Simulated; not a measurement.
# SrBi2H5, r2SCAN: a self-consistent calculation at fixed positions

Program: an electronic-structure code (development build), plane waves with its own PAW datasets. The cell is a crystal's, with a point defect. It was generated, and needn't be a real material.

## Input

Lengths are in Å, energies in eV and positions fractional. Keys for the starting density, mixing and convergence are left out.

```yaml
crystal:
  lattice:
    - [3.031768, 4.892144, -0.354702]
    - [-2.502897, 4.586801, -0.263251]
    - [-0.088139, -0.343858, 5.2254]
  atoms:
    - { symbol: Sr, position: [0.021898, 0.006347, 0.031948] }
    - { symbol: Bi, position: [0.322312, 0.360775, 0.51943] }
    - { symbol: Bi, position: [0.664505, 0.690659, 0.521516] }
    - { symbol: H, position: [0.61647, 0.391457, 0.303047] }
    - { symbol: H, position: [0.373213, 0.01872, 0.241427] }
    - { symbol: H, position: [0.00747, 0.373039, 0.731986] }
    - { symbol: H, position: [0.345991, 0.621848, 0.690724] }
    - { symbol: H, position: [0.625647, 0.998993, 0.679233] }
kpoints:
  mp_grid: { grid: [4, 4, 4], shift: [0.0, 0.0, 0.0] }
magnetization:
  spin_polarized: false
scf:
  occupations: { method: fermi_dirac, width: 0.0546 }
  lower_state_search: "off"
hamiltonian:
  pseudopotentials: { kind: paw }
  xc: r2scan
basis:
  ecutwfc: 500
```

## Result

- Free energy: -28451.5368 eV per cell, -3556.4421 eV per atom (its zero depends on the PAW datasets)
- Energy extrapolated to zero smearing: -28451.5306 eV per cell
- Valence electrons: 45
- k-points at the start of the run: 36
- Spin: not polarised

Electrons near each atom are the smooth valence density's integral over a sphere (radii in Å: Sr 1.40, Bi 1.40, H 0.66). The spheres may overlap, only waves up to 11 Å⁻¹ are summed, and the values aren't ionic charges.

| Atom | Electrons |
|---|---|
| Sr 1 | 7.98 |
| Bi 2 | 13.11 |
| Bi 3 | 13.09 |
| H 4 | 0.64 |
| H 5 | 0.67 |
| H 6 | 0.63 |
| H 7 | 0.77 |
| H 8 | 0.76 |

Long-wave Fourier components of the smooth valence density, as its integral over the cell times exp(-iG·r), in electrons:

| h k l | d, Å | Re | Im |
|---|---|---|---|
| 0 0 1 | 5.191 | -17.3 | 2.27 |
| 1 0 0 | 4.989 | -5.56 | -1.64 |
| 1 1 0 | 4.688 | -5.09 | -0.29 |
| 0 1 0 | 4.541 | -4.63 | 0.88 |
| 1 0 -1 | 3.768 | 15.3 | 0.68 |
| 1 1 -1 | 3.724 | 15.9 | 0.33 |
| 0 1 -1 | 3.493 | 15.4 | 1.07 |
| 1 0 1 | 3.448 | 13.9 | -1.72 |
| 0 1 1 | 3.346 | 13.2 | -4.35 |
| 1 1 1 | 3.277 | 12.5 | -4.75 |
| 2 1 0 | 2.853 | 17.7 | -3.01 |
| 1 -1 0 | 2.754 | 16.8 | 2.89 |
| 2 1 -1 | 2.648 | -12.0 | -0.47 |
| 1 2 0 | 2.601 | 14.6 | -3.84 |

This state isn't known to be the ground state.
